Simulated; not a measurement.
# Nb2Rb2Br6, PBE: a self-consistent calculation at fixed positions

Program: an electronic-structure code (development build), plane waves with its own PAW datasets. The cell is a slab in vacuum. It was generated, and needn't be a real material.

## Input

Lengths are in Å, energies in eV and positions fractional. Keys for the starting density, mixing and convergence are left out.

```yaml
crystal:
  lattice:
    - [7.487572, 0.0, 0.0]
    - [-0.112818, -6.377542, 0.0]
    - [0.0, 0.0, 23.45006462]
  atoms:
    - { symbol: Nb, position: [0.263464, 0.983787, 0.51163233] }
    - { symbol: Nb, position: [0.265528, 0.501889, 0.50849664] }
    - { symbol: Rb, position: [0.750809, 0.811093, 0.59606147] }
    - { symbol: Rb, position: [0.728246, 0.215715, 0.40393853] }
    - { symbol: Br, position: [0.056877, 0.25067, 0.54076252] }
    - { symbol: Br, position: [0.004882, 0.736127, 0.46550423] }
    - { symbol: Br, position: [0.275912, 0.261089, 0.41787486] }
    - { symbol: Br, position: [0.508862, 0.808548, 0.47047119] }
    - { symbol: Br, position: [0.533265, 0.247468, 0.56905494] }
    - { symbol: Br, position: [0.252967, 0.764251, 0.59180548] }
kpoints:
  mp_grid: { grid: [3, 3, 1], shift: [0.5, 0.5, 0.0] }
magnetization:
  spin_polarized: false
scf:
  occupations: { method: fermi_dirac }
hamiltonian:
  pseudopotentials: { kind: paw }
  xc: pbe
basis:
  ecutwfc: 420
efield:
  axis: 3
  dipole_correction: true
  amplitude: -0.067
```

## Result

- Free energy: -32345.3028 eV per cell, -3234.5303 eV per atom (its zero depends on the PAW datasets)
- Energy extrapolated to zero smearing: -32345.1034 eV per cell
- Valence electrons: 86
- k-points at the start of the run: 5
- Spin: not polarised

Electrons near each atom are the smooth valence density's integral over a sphere (radii in Å: Nb 1.40, Rb 1.40, Br 1.40). The spheres may overlap, only waves up to 11 Å⁻¹ are summed, and the values aren't ionic charges.

| Atom | Electrons |
|---|---|
| Nb 1 | 11.68 |
| Nb 2 | 11.48 |
| Rb 3 | 7.44 |
| Rb 4 | 7.42 |
| Br 5 | 6.41 |
| Br 6 | 6.14 |
| Br 7 | 6.15 |
| Br 8 | 6.28 |
| Br 9 | 6.07 |
| Br 10 | 6.34 |

Long-wave Fourier components of the smooth valence density, as its integral over the cell times exp(-iG·r), in electrons:

| h k l | d, Å | Re | Im |
|---|---|---|---|
| 0 0 1 | 23.450 | -78.5 | 3.92 |
| 0 0 2 | 11.725 | 59.1 | -6.64 |
| 0 0 3 | 7.817 | -34.7 | 7.54 |
| 1 0 0 | 7.486 | -4.53 | -21.0 |
| 1 0 1 | 7.132 | 5.51 | 21.0 |
| 1 0 -1 | 7.132 | 2.09 | 21.9 |
| 0 1 0 | 6.378 | 5.91 | 0.47 |
| 1 0 2 | 6.310 | -5.02 | -21.8 |
| 1 0 -2 | 6.310 | 1.16 | -23.2 |
| 0 1 1 | 6.154 | -12.5 | 0.24 |
| 0 1 -1 | 6.154 | 2.45 | -1.94 |
| 0 0 4 | 5.862 | 13.5 | -6.78 |
| 0 1 2 | 5.602 | 13.6 | 0.17 |
| 0 1 -2 | 5.602 | -8.05 | 3.66 |

This state isn't known to be the ground state.
